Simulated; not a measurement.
# Yb2Au2Ge2, a composed functional: a self-consistent calculation at fixed positions

Program: an electronic-structure code (development build), plane waves with its own PAW datasets. The cell is a known structure type with other elements put in, at an estimated volume. It was generated, and needn't be a real material.

## Input

Lengths are in Å, energies in eV and positions fractional. Keys for the starting density, mixing and convergence are left out.

```yaml
crystal:
  lattice:
    - [4.341635, 0.0, 0.0]
    - [-2.170818, 3.759969, 0.0]
    - [0.0, 0.0, 7.13504]
  atoms:
    - { symbol: Yb, position: [0.0, 0.0, 0.9628] }
    - { symbol: Yb, position: [0.0, 0.0, 0.4628] }
    - { symbol: Au, position: [0.3333, 0.6667, 0.25] }
    - { symbol: Au, position: [0.6666, 0.3333, 0.75] }
    - { symbol: Ge, position: [0.3333, 0.6667, 0.6705] }
    - { symbol: Ge, position: [0.6666, 0.3333, 0.1705] }
kpoints:
  mp_grid: { grid: [5, 5, 3], shift: [0.0, 0.0, 0.0] }
magnetization:
  spin_polarized: false
scf:
  occupations: { method: fermi_dirac }
  lower_state_search: standard
hamiltonian:
  pseudopotentials: { kind: paw }
  xc: { exchange: r2scan, correlation: pbe }
basis:
  ecutwfc: 500
```

## Result

- Free energy: -62539.6859 eV per cell, -10423.2810 eV per atom (its zero depends on the PAW datasets)
- Energy extrapolated to zero smearing: -62539.5535 eV per cell
- Valence electrons: 114
- k-points at the start of the run: 24
- Spin: not polarised

Electrons near each atom are the smooth valence density's integral over a sphere (radii in Å: Yb 1.40, Au 1.40, Ge 1.40). The spheres may overlap, only waves up to 11 Å⁻¹ are summed, and the values aren't ionic charges.

| Atom | Electrons |
|---|---|
| Yb 1 | 22.06 |
| Yb 2 | 22.06 |
| Au 3 | 18.11 |
| Au 4 | 18.11 |
| Ge 5 | 13.22 |
| Ge 6 | 13.22 |

Long-wave Fourier components of the smooth valence density, as the integral over the cell of the density times exp(-iG·r), in electrons:

| h k l | d, Å | Re | Im |
|---|---|---|---|
| 0 1 0 | 3.760 | 12.1 | 0.00 |
| 1 0 0 | 3.760 | 12.1 | -0.01 |
| 1 -1 0 | 3.760 | 12.1 | -0.01 |
| 0 0 2 | 3.567 | -6.06 | -1.64 |
| 0 1 1 | 3.326 | 6.51 | -8.56 |
| 0 1 -1 | 3.326 | -6.51 | -8.56 |
| 1 0 1 | 3.326 | -6.51 | 8.56 |
| 1 0 -1 | 3.326 | 6.50 | 8.56 |
| 1 -1 1 | 3.326 | 6.51 | -8.56 |
| 1 -1 -1 | 3.326 | -6.50 | -8.56 |
| 0 1 2 | 2.588 | 41.5 | 20.9 |
| 0 1 -2 | 2.588 | 41.5 | -20.9 |
| 1 0 2 | 2.588 | 41.5 | 20.9 |
| 1 0 -2 | 2.588 | 41.5 | -20.9 |

This state isn't known to be the ground state.
